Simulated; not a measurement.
# Co4P2, r2SCAN: a self-consistent calculation at fixed positions

Program: an electronic-structure code (development build), plane waves with its own PAW datasets. The cell is a known structure type with other elements put in, then strained and with its atoms displaced. It was generated, and needn't be a real material.

## Input

Lengths are in Å, energies in eV and positions fractional. Keys for the starting density, mixing and convergence are left out.

```yaml
crystal:
  lattice:
    - [3.203534, -0.033181, 0.003748]
    - [-0.05093, 4.759182, -0.008008]
    - [0.005655, -0.007871, 4.673158]
  atoms:
    - { symbol: Co, position: [0.935092, 0.342513, 0.210409] }
    - { symbol: Co, position: [0.519651, 0.198535, 0.776514] }
    - { symbol: Co, position: [0.018377, 0.659377, 0.745095] }
    - { symbol: Co, position: [0.481839, 0.882533, 0.229498] }
    - { symbol: P, position: [0.991037, 0.021841, 0.982112] }
    - { symbol: P, position: [0.505912, 0.491507, 0.514407] }
kpoints:
  mp_grid: { grid: [6, 4, 4], shift: [0.5, 0.0, 0.0] }
magnetization:
  spin_polarized: false
scf:
  occupations: { method: fermi_dirac, width: 0.0248 }
  lower_state_search: "off"
hamiltonian:
  pseudopotentials: { kind: paw }
  xc: r2scan
basis:
  ecutwfc: 500
```

## Result

- Free energy: -22042.3368 eV per cell, -3673.7228 eV per atom (its zero depends on the PAW datasets)
- Energy extrapolated to zero smearing: -22042.3321 eV per cell
- Valence electrons: 78
- k-points at the start of the run: 48
- Spin: not polarised

Electrons near each atom are the smooth valence density's integral over a sphere (radii in Å: Co 1.39, P 1.39). The spheres may overlap, only waves up to 11 Å⁻¹ are summed, and the values aren't ionic charges.

| Atom | Electrons |
|---|---|
| Co 1 | 17.43 |
| Co 2 | 17.84 |
| Co 3 | 17.39 |
| Co 4 | 17.16 |
| P 5 | 6.92 |
| P 6 | 6.28 |

Long-wave Fourier components of the smooth valence density, as the integral over the cell of the density times exp(-iG·r), in electrons:

| h k l | d, Å | Re | Im |
|---|---|---|---|
| 0 1 0 | 4.758 | -0.47 | -4.70 |
| 0 0 1 | 4.673 | 7.62 | 1.05 |
| 0 1 -1 | 3.340 | 5.35 | 1.47 |
| 0 1 1 | 3.329 | 4.08 | -9.90 |
| 1 0 0 | 3.203 | -0.97 | 4.05 |
| 1 -1 0 | 2.683 | -29.5 | -6.34 |
| 1 0 1 | 2.645 | 4.57 | 2.57 |
| 1 0 -1 | 2.639 | -1.72 | 0.02 |
| 1 1 0 | 2.632 | -14.5 | 1.59 |
| 0 2 0 | 2.379 | -14.9 | 4.25 |
| 0 0 2 | 2.337 | -39.4 | -5.19 |
| 1 -1 1 | 2.331 | 26.1 | 7.43 |
| 1 -1 -1 | 2.323 | -33.9 | -4.97 |
| 1 1 1 | 2.293 | -39.8 | -0.17 |

This state isn't known to be the ground state. Spin polarisation was switched off, and a magnetic state may lie much lower.
